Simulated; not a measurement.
# Ga4Cl8H3, a composed functional: a self-consistent calculation at fixed positions

Program: an electronic-structure code (development build), plane waves with its own PAW datasets. The cell is a crystal's, with a point defect. It was generated, and needn't be a real material.

## Input

Lengths are in Å, energies in eV and positions fractional. Keys for the starting density, mixing and convergence are left out.

```yaml
crystal:
  lattice:
    - [5.993772, -0.18913, -0.161936]
    - [3.178806, -6.065755, 0.100992]
    - [0.844879, 0.282802, -10.26022]
  atoms:
    - { symbol: Ga, position: [0.326141, 0.738019, 0.418624] }
    - { symbol: Ga, position: [0.948564, 0.74035, 0.063673] }
    - { symbol: Ga, position: [0.667777, 0.256956, 0.579008] }
    - { symbol: Ga, position: [0.070365, 0.265133, 0.917422] }
    - { symbol: Cl, position: [0.947043, 0.779777, 0.422966] }
    - { symbol: Cl, position: [0.251013, 0.775005, 0.082333] }
    - { symbol: Cl, position: [0.032874, 0.220563, 0.583679] }
    - { symbol: Cl, position: [0.753604, 0.215724, 0.901414] }
    - { symbol: Cl, position: [0.430656, 0.637588, 0.64066] }
    - { symbol: Cl, position: [0.915744, 0.642271, 0.865717] }
    - { symbol: Cl, position: [0.555234, 0.356367, 0.368637] }
    - { symbol: Cl, position: [0.063413, 0.356234, 0.144714] }
    - { symbol: H, position: [0.427823, 0.88775, 0.368574] }
    - { symbol: H, position: [0.596882, 0.132094, 0.636598] }
    - { symbol: H, position: [0.28887, 0.122332, 0.865782] }
kpoints:
  mp_grid: { grid: [4, 3, 2], shift: [0.0, 0.0, 0.0] }
magnetization:
  spin_polarized: false
scf:
  occupations: { method: gaussian, width: 0.0374 }
  lower_state_search: "off"
hamiltonian:
  pseudopotentials: { kind: paw }
  xc: { exchange: r2scan, correlation: pbesol }
basis:
  ecutwfc: 500
```

## Result

- Free energy: -23932.8850 eV per cell, -1595.5257 eV per atom (its zero depends on the PAW datasets)
- Energy extrapolated to zero smearing: -23932.8825 eV per cell
- Valence electrons: 111
- k-points at the start of the run: 14
- Spin: not polarised

Electrons near each atom are the smooth valence density's integral over a sphere (radii in Å: Ga 1.40, Cl 1.28, H 0.66). The spheres may overlap, only waves up to 11 Å⁻¹ are summed, and the values aren't ionic charges.

| Atom | Electrons |
|---|---|
| Ga 1 | 12.28 |
| Ga 2 | 12.34 |
| Ga 3 | 12.69 |
| Ga 4 | 12.58 |
| Cl 5 | 6.29 |
| Cl 6 | 6.41 |
| Cl 7 | 6.34 |
| Cl 8 | 6.32 |
| Cl 9 | 6.28 |
| Cl 10 | 6.30 |
| Cl 11 | 6.29 |
| Cl 12 | 6.22 |
| H 13 | 0.69 |
| H 14 | 0.90 |
| H 15 | 0.90 |

Long-wave Fourier components of the smooth valence density, as its integral over the cell times exp(-iG·r), in electrons:

| h k l | d, Å | Re | Im |
|---|---|---|---|
| 0 0 1 | 10.219 | -0.86 | 2.67 |
| 0 1 0 | 5.954 | -11.5 | -0.88 |
| 1 1 0 | 5.473 | 19.1 | 1.06 |
| 0 1 -1 | 5.290 | -20.6 | 0.49 |
| 1 0 0 | 5.184 | 18.7 | -1.26 |
| 0 0 2 | 5.109 | 31.7 | 2.93 |
| 0 1 1 | 5.010 | 19.0 | 1.54 |
| 1 1 1 | 4.980 | -21.0 | -1.21 |
| 1 0 1 | 4.875 | 20.9 | -1.14 |
| 1 1 -1 | 4.682 | -35.9 | -0.01 |
| 1 0 -1 | 4.407 | 40.6 | -1.91 |
| 0 1 -2 | 4.003 | 2.93 | 2.78 |
| 1 0 2 | 3.889 | 15.5 | 0.51 |
| 1 1 2 | 3.881 | 14.4 | 0.43 |

This state isn't known to be the ground state.
